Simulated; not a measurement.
# ScF6Mg, a composed functional: a self-consistent calculation at fixed positions

Program: an electronic-structure code (development build), plane waves with its own PAW datasets. The cell is a known structure type with other elements put in, then strained and with its atoms displaced. It was generated, and needn't be a real material.

## Input

Lengths are in Å, energies in eV and positions fractional. Keys for the starting density, mixing and convergence are left out.

```yaml
crystal:
  lattice:
    - [5.173316, 0.048373, 0.008608]
    - [-2.544766, 4.468253, 0.003044]
    - [-0.02052, -2.987655, 4.50216]
  atoms:
    - { symbol: Sc, position: [0.996775, 0.010824, 0.008622] }
    - { symbol: F, position: [0.241347, 0.905211, 0.741712] }
    - { symbol: F, position: [0.846076, 0.108066, 0.742753] }
    - { symbol: F, position: [0.656708, 0.5059, 0.751716] }
    - { symbol: F, position: [0.777764, 0.112126, 0.251898] }
    - { symbol: F, position: [0.14218, 0.901788, 0.251128] }
    - { symbol: F, position: [0.356806, 0.472893, 0.222303] }
    - { symbol: Mg, position: [0.498296, 0.009399, 0.509419] }
kpoints:
  mp_grid: { grid: [4, 5, 4], shift: [0.5, 0.0, 0.5] }
magnetization:
  spin_polarized: false
scf:
  occupations: { method: fermi_dirac }
  lower_state_search: "off"
hamiltonian:
  pseudopotentials: { kind: paw }
  xc: { exchange: pbe, correlation: lda }
basis:
  ecutwfc: 420
```

## Result

- Free energy: -9008.9918 eV per cell, -1126.1240 eV per atom (its zero depends on the PAW datasets)
- Energy extrapolated to zero smearing: -9008.8499 eV per cell
- Valence electrons: 63
- k-points at the start of the run: 40
- Spin: not polarised

Electrons near each atom are the smooth valence density's integral over a sphere (radii in Å: Sc 1.40, F 0.96, Mg 1.40). The spheres may overlap, only waves up to 11 Å⁻¹ are summed, and the values aren't ionic charges.

| Atom | Electrons |
|---|---|
| Sc 1 | 11.05 |
| F 2 | 6.71 |
| F 3 | 6.72 |
| F 4 | 6.72 |
| F 5 | 6.78 |
| F 6 | 6.73 |
| F 7 | 6.73 |
| Mg 8 | 10.05 |

Long-wave Fourier components of the smooth valence density, as its integral over the cell times exp(-iG·r), in electrons:

| h k l | d, Å | Re | Im |
|---|---|---|---|
| 0 0 1 | 4.507 | 0.37 | 0.13 |
| 1 0 0 | 4.292 | 1.43 | 0.59 |
| 0 1 -1 | 4.259 | -0.57 | -0.25 |
| 1 -1 0 | 4.223 | 1.68 | -0.75 |
| 1 0 -1 | 3.749 | 21.4 | 1.10 |
| 0 1 0 | 3.747 | 22.2 | -2.59 |
| 1 -1 1 | 3.717 | 23.1 | -0.84 |
| 1 0 1 | 2.713 | 5.45 | -1.79 |
| 0 1 -2 | 2.697 | 6.32 | 1.04 |
| 1 -1 -1 | 2.689 | 7.14 | 3.78 |
| 1 1 -1 | 2.613 | -0.83 | 1.57 |
| 2 -1 0 | 2.586 | -2.99 | 0.58 |
| 1 -2 1 | 2.571 | 1.14 | 1.10 |
| 0 1 1 | 2.320 | -3.56 | 0.01 |

This state isn't known to be the ground state.
